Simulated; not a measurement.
# Pd4Lu4Pb2, PBE: a self-consistent calculation at fixed positions

Program: an electronic-structure code (development build), plane waves with its own PAW datasets. The cell matches entry 1532880 of the Crystallography Open Database, at 1.017 times its volume per atom.

## Input

Lengths are in Å, energies in eV and positions fractional. Keys for the starting density, mixing and convergence are left out.

```yaml
crystal:
  lattice:
    - [7.7358, 0.0, 0.0]
    - [0.0, 7.7358, 0.0]
    - [0.0, 0.0, 3.579705]
  atoms:
    - { symbol: Pd, position: [0.3717, 0.8717, 0.0] }
    - { symbol: Pd, position: [0.1283, 0.3717, 0.0] }
    - { symbol: Pd, position: [0.6283, 0.1283, 0.0] }
    - { symbol: Pd, position: [0.8717, 0.6283, 0.0] }
    - { symbol: Lu, position: [0.1684, 0.6684, 0.5] }
    - { symbol: Lu, position: [0.3316, 0.1684, 0.5] }
    - { symbol: Lu, position: [0.8316, 0.3316, 0.5] }
    - { symbol: Lu, position: [0.6684, 0.8316, 0.5] }
    - { symbol: Pb, position: [0.0, 0.0, 0.0] }
    - { symbol: Pb, position: [0.5, 0.5, 0.0] }
kpoints:
  mp_grid: { grid: [3, 3, 5], shift: [0.0, 0.0, 0.0] }
magnetization:
  spin_polarized: false
scf:
  occupations: { method: fermi_dirac }
  lower_state_search: "off"
hamiltonian:
  pseudopotentials: { kind: paw }
  xc: pbe
basis:
  ecutwfc: 420
```

## Result

- Free energy: -110641.6227 eV per cell, -11064.1623 eV per atom (its zero depends on the PAW datasets)
- Energy extrapolated to zero smearing: -110641.4878 eV per cell
- Valence electrons: 200
- k-points at the start of the run: 9
- Spin: not polarised

Electrons near each atom are the smooth valence density's integral over a sphere (radii in Å: Pd 1.40, Lu 1.40, Pb 1.40). The spheres may overlap, only waves up to 11 Å⁻¹ are summed, and the values aren't ionic charges.

| Atom | Electrons |
|---|---|
| Pd 1 | 17.39 |
| Pd 2 | 17.39 |
| Pd 3 | 17.39 |
| Pd 4 | 17.39 |
| Lu 5 | 22.90 |
| Lu 6 | 22.90 |
| Lu 7 | 22.90 |
| Lu 8 | 22.90 |
| Pb 9 | 12.11 |
| Pb 10 | 12.11 |

Long-wave Fourier components of the smooth valence density, as its integral over the cell times exp(-iG·r), in electrons:

| h k l | d, Å | Re | Im |
|---|---|---|---|
| 1 1 0 | 5.470 | -28.5 | 0.00 |
| 1 -1 0 | 5.470 | -28.5 | 0.00 |
| 0 2 0 | 3.868 | -23.9 | 0.00 |
| 2 0 0 | 3.868 | -23.9 | 0.00 |
| 0 0 1 | 3.580 | -4.74 | 0.00 |
| 1 2 0 | 3.460 | -17.9 | 0.00 |
| 1 -2 0 | 3.460 | 17.9 | 0.00 |
| 2 1 0 | 3.460 | 17.9 | 0.00 |
| 2 -1 0 | 3.460 | -17.9 | 0.00 |
| 1 1 1 | 2.995 | 9.17 | 0.00 |
| 1 1 -1 | 2.995 | 9.17 | 0.00 |
| 1 -1 1 | 2.995 | 9.17 | 0.00 |
| 1 -1 -1 | 2.995 | 9.17 | 0.00 |
| 2 2 0 | 2.735 | 31.1 | 0.00 |

This state isn't known to be the ground state.
